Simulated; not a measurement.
# CeGe, PBE: a self-consistent calculation at fixed positions

Program: an electronic-structure code (development build), plane waves with its own PAW datasets. The cell is a known structure type with other elements put in, then strained and with its atoms displaced. It was generated, and needn't be a real material.

## Input

Lengths are in Å, energies in eV and positions fractional. Keys for the starting density, mixing and convergence are left out.

```yaml
crystal:
  lattice:
    - [0.027157, 2.996282, 3.05099]
    - [3.027055, 0.074221, 3.003925]
    - [3.044387, 2.966548, 0.05689]
  atoms:
    - { symbol: Ce, position: [0.966294, 0.067271, 0.900384] }
    - { symbol: Ge, position: [0.496452, 0.451278, 0.431872] }
kpoints:
  mp_grid: { grid: [5, 5, 5], shift: [0.0, 0.0, 0.5] }
magnetization:
  spin_polarized: true
scf:
  occupations: { method: gaussian, width: 0.0185 }
hamiltonian:
  pseudopotentials: { kind: paw }
  xc: pbe
basis:
  ecutwfc: 420
```

## Result

- Free energy: -10871.5804 eV per cell, -5435.7902 eV per atom (its zero depends on the PAW datasets)
- Energy extrapolated to zero smearing: -10871.5804 eV per cell
- Valence electrons: 26
- k-points at the start of the run: 63
- Spin: collinear, with every site's spin moment under 0.01 μB

Electrons near each atom are the smooth valence density's integral over a sphere (radii in Å: Ce 1.40, Ge 1.40). The spheres may overlap, only waves up to 11 Å⁻¹ are summed, and the values aren't ionic charges.

| Atom | Electrons |
|---|---|
| Ce 1 | 9.32 |
| Ge 2 | 13.12 |

Long-wave Fourier components of the smooth valence density, as the integral over the cell of the density times exp(-iG·r), in electrons:

| h k l | d, Å | Re | Im |
|---|---|---|---|
| 1 1 1 | 3.512 | -2.44 | -4.97 |
| 1 0 0 | 3.469 | -5.00 | 0.96 |
| 0 0 1 | 3.422 | -5.01 | -1.08 |
| 0 1 0 | 3.396 | -4.94 | -5.46 |
| 0 1 1 | 3.022 | 11.7 | 7.49 |
| 1 1 0 | 2.998 | 13.6 | 2.24 |
| 1 0 1 | 2.943 | 11.6 | 7.37 |
| 2 1 1 | 2.138 | 7.02 | 6.50 |
| 1 2 1 | 2.131 | 5.67 | 6.62 |
| 1 0 -1 | 2.125 | 8.74 | -3.77 |
| 1 1 2 | 2.124 | 3.84 | 8.69 |
| 1 -1 0 | 2.093 | 8.68 | -1.00 |
| 0 1 -1 | 2.064 | 8.22 | -2.42 |
| 1 2 2 | 1.831 | 0.25 | -6.15 |

This state isn't known to be the ground state. An open f shell has many self-consistent states, and a run often ends in a higher one.
